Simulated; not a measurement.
# V4Si2, PBE: a self-consistent calculation at fixed positions

Program: an electronic-structure code (development build), plane waves with its own PAW datasets. The cell is a known structure type with other elements put in, at an estimated volume. It was generated, and needn't be a real material.

## Input

Lengths are in Å, energies in eV and positions fractional. Keys for the starting density, mixing and convergence are left out.

```yaml
crystal:
  lattice:
    - [0.0, 3.830409, 0.0]
    - [3.830409, 0.0, 0.0]
    - [1.915204, 1.915204, -6.43641]
  atoms:
    - { symbol: V, position: [0.5, 0.0, 0.0] }
    - { symbol: V, position: [0.0, 0.5, 0.0] }
    - { symbol: V, position: [0.328, 0.328, 0.344] }
    - { symbol: V, position: [0.672, 0.672, 0.656] }
    - { symbol: Si, position: [0.135, 0.135, 0.73] }
    - { symbol: Si, position: [0.865, 0.865, 0.27] }
kpoints:
  mp_grid: { grid: [5, 5, 3], shift: [0.0, 0.0, 0.0] }
magnetization:
  spin_polarized: false
scf:
  occupations: { method: fermi_dirac, width: 0.0181 }
  lower_state_search: "off"
hamiltonian:
  pseudopotentials: { kind: paw }
  xc: pbe
basis:
  ecutwfc: 420
```

## Result

- Free energy: -12922.4744 eV per cell, -2153.7457 eV per atom (its zero depends on the PAW datasets)
- Energy extrapolated to zero smearing: -12922.4705 eV per cell
- Valence electrons: 60
- k-points at the start of the run: 24
- Spin: not polarised

Electrons near each atom are the smooth valence density's integral over a sphere (radii in Å: V 1.40, Si 1.40). The spheres may overlap, only waves up to 11 Å⁻¹ are summed, and the values aren't ionic charges.

| Atom | Electrons |
|---|---|
| V 1 | 12.32 |
| V 2 | 12.32 |
| V 3 | 11.96 |
| V 4 | 11.96 |
| Si 5 | 3.58 |
| Si 6 | 3.58 |

Long-wave Fourier components of the smooth valence density, as its integral over the cell times exp(-iG·r), in electrons:

| h k l | d, Å | Re | Im |
|---|---|---|---|
| 0 0 1 | 6.436 | 9.59 | 0.00 |
| 0 1 0 | 3.671 | -6.66 | 0.00 |
| 0 1 1 | 3.671 | -6.66 | 0.00 |
| 1 0 0 | 3.671 | -6.66 | 0.00 |
| 1 0 1 | 3.671 | -6.66 | 0.00 |
| 0 0 2 | 3.218 | 8.41 | 0.00 |
| 0 1 2 | 2.857 | 14.3 | 0.00 |
| 1 0 2 | 2.857 | 14.3 | 0.00 |
| 0 1 -1 | 2.857 | 14.3 | 0.00 |
| 1 0 -1 | 2.857 | 14.3 | 0.00 |
| 1 1 1 | 2.708 | 1.55 | 0.00 |
| 1 -1 0 | 2.708 | 1.56 | 0.00 |
| 1 1 2 | 2.497 | -22.3 | 0.00 |
| 1 1 0 | 2.497 | -22.3 | 0.00 |

This state isn't known to be the ground state.
